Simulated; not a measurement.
# Ge2La2, LDA: a self-consistent calculation at fixed positions

Program: an electronic-structure code (development build), plane waves with its own PAW datasets. The cell is a known structure type with other elements put in, at an estimated volume, with no exact symmetry. It was generated, and needn't be a real material.

## Input

Lengths are in Å, energies in eV and positions fractional. Keys for the starting density, mixing and convergence are left out.

```yaml
crystal:
  lattice:
    - [-4.34557044, -0.08967532, 0.09369153]
    - [-0.10527159, -5.06837389, -0.01438142]
    - [-0.07669857, 2.55109897, 5.87385626]
  atoms:
    - { symbol: Ge, position: [0.753691, 0.07742, 0.132948] }
    - { symbol: Ge, position: [0.249189, 0.943656, 0.866329] }
    - { symbol: La, position: [0.746203, 0.355112, 0.719602] }
    - { symbol: La, position: [0.236306, 0.656984, 0.269908] }
kpoints:
  mp_grid: { grid: [4, 4, 3], shift: [0.0, 0.5, 0.0] }
magnetization:
  spin_polarized: false
scf:
  occupations: { method: gaussian, width: 0.1078 }
  lower_state_search: "off"
hamiltonian:
  pseudopotentials: { kind: paw }
  xc: lda
basis:
  ecutwfc: 420
```

## Result

- Free energy: -20585.8404 eV per cell, -5146.4601 eV per atom (its zero depends on the PAW datasets)
- Energy extrapolated to zero smearing: -20585.8263 eV per cell
- Valence electrons: 50
- k-points at the start of the run: 24
- Spin: not polarised

Electrons near each atom are the smooth valence density's integral over a sphere (radii in Å: Ge 1.40, La 1.40). The spheres may overlap, only waves up to 11 Å⁻¹ are summed, and the values aren't ionic charges.

| Atom | Electrons |
|---|---|
| Ge 1 | 12.84 |
| Ge 2 | 12.84 |
| La 3 | 8.09 |
| La 4 | 8.09 |

Long-wave Fourier components of the smooth valence density, as its integral over the cell times exp(-iG·r), in electrons:

| h k l | d, Å | Re | Im |
|---|---|---|---|
| 0 0 1 | 5.862 | 14.2 | -0.05 |
| 0 1 -1 | 4.662 | 11.8 | -0.78 |
| 0 1 0 | 4.638 | 13.5 | -1.12 |
| 1 0 0 | 4.340 | 0.71 | 0.01 |
| 1 0 1 | 3.563 | 5.93 | -1.01 |
| 1 0 -1 | 3.417 | -5.86 | 0.38 |
| 1 1 0 | 3.260 | 15.7 | -0.52 |
| 1 1 -1 | 3.210 | -14.3 | 0.72 |
| 1 -1 1 | 3.144 | 14.1 | 1.22 |
| 0 1 -2 | 3.105 | 12.7 | -1.12 |
| 1 -1 0 | 3.085 | -14.6 | -1.08 |
| 0 1 1 | 3.084 | 13.3 | -0.42 |
| 0 0 2 | 2.931 | -9.33 | -0.48 |
| 1 1 1 | 2.588 | 19.6 | -1.08 |

This state isn't known to be the ground state.
